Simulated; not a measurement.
# B3HfCa4N6, r2SCAN: a self-consistent calculation at fixed positions

Program: an electronic-structure code (development build), plane waves with its own PAW datasets. The cell is a known structure type with other elements put in, at an estimated volume, with no exact symmetry. It was generated, and needn't be a real material.

## Input

Lengths are in Å, energies in eV and positions fractional. Keys for the starting density, mixing and convergence are left out.

```yaml
crystal:
  lattice:
    - [-3.58236434, 3.70307444, 3.63423631]
    - [3.60324482, -3.62497523, 3.57701759]
    - [3.55660614, 3.59921703, -3.5561371]
  atoms:
    - { symbol: B, position: [0.003501, 0.523383, 0.529613] }
    - { symbol: B, position: [0.508547, 0.013163, 0.498316] }
    - { symbol: B, position: [0.485921, 0.469138, 0.970432] }
    - { symbol: Hf, position: [0.982212, 0.976771, 0.984982] }
    - { symbol: Ca, position: [0.523962, 0.52724, 0.517966] }
    - { symbol: Ca, position: [0.485023, 0.96199, 0.993268] }
    - { symbol: Ca, position: [0.025504, 0.025799, 0.501782] }
    - { symbol: Ca, position: [0.969159, 0.490592, 0.990108] }
    - { symbol: "N", position: [0.984491, 0.354646, 0.344759] }
    - { symbol: "N", position: [0.283096, 0.969571, 0.284262] }
    - { symbol: "N", position: [0.026593, 0.705443, 0.716004] }
    - { symbol: "N", position: [0.715567, 0.000925, 0.714425] }
    - { symbol: "N", position: [0.314143, 0.322709, 0.023886] }
    - { symbol: "N", position: [0.706714, 0.708248, 0.023353] }
kpoints:
  mp_grid: { grid: [4, 4, 4], shift: [0.5, 0.5, 0.5] }
magnetization:
  spin_polarized: false
scf:
  occupations: { method: fermi_dirac }
  lower_state_search: "off"
hamiltonian:
  pseudopotentials: { kind: paw }
  xc: r2scan
basis:
  ecutwfc: 500
```

## Result

- Free energy: -25812.6250 eV per cell, -1843.7589 eV per atom (its zero depends on the PAW datasets)
- Energy extrapolated to zero smearing: -25812.5745 eV per cell
- Valence electrons: 105
- k-points at the start of the run: 32
- Spin: not polarised

Electrons near each atom are the smooth valence density's integral over a sphere (radii in Å: B 1.15, Hf 1.40, Ca 1.40, N 1.02). The spheres may overlap, only waves up to 11 Å⁻¹ are summed, and the values aren't ionic charges.

| Atom | Electrons |
|---|---|
| B 1 | 5.36 |
| B 2 | 3.32 |
| B 3 | 3.85 |
| Hf 4 | 24.48 |
| Ca 5 | 8.55 |
| Ca 6 | 8.56 |
| Ca 7 | 8.55 |
| Ca 8 | 8.58 |
| N 9 | 5.28 |
| N 10 | 5.04 |
| N 11 | 5.40 |
| N 12 | 5.01 |
| N 13 | 5.10 |
| N 14 | 5.09 |

Long-wave Fourier components of the smooth valence density, as its integral over the cell times exp(-iG·r), in electrons:

| h k l | d, Å | Re | Im |
|---|---|---|---|
| 1 0 0 | 5.186 | 23.9 | 2.93 |
| 1 -1 0 | 5.130 | 21.4 | -1.42 |
| 0 1 0 | 5.095 | 21.3 | 6.15 |
| 0 0 1 | 5.093 | 23.4 | 4.08 |
| 0 1 -1 | 5.076 | 22.8 | 3.36 |
| 1 0 -1 | 5.065 | 21.5 | 0.71 |
| 1 -1 1 | 3.650 | 7.58 | 0.76 |
| 1 1 -1 | 3.605 | 8.65 | 3.91 |
| 1 -1 -1 | 3.580 | 9.73 | -3.49 |
| 2 -1 0 | 2.990 | 3.19 | -0.99 |
| 1 0 1 | 2.982 | 4.92 | 4.36 |
| 1 1 0 | 2.970 | 6.95 | -0.12 |
| 2 0 -1 | 2.965 | 4.61 | 6.88 |
| 1 -2 1 | 2.953 | 3.65 | 1.42 |

This state isn't known to be the ground state.
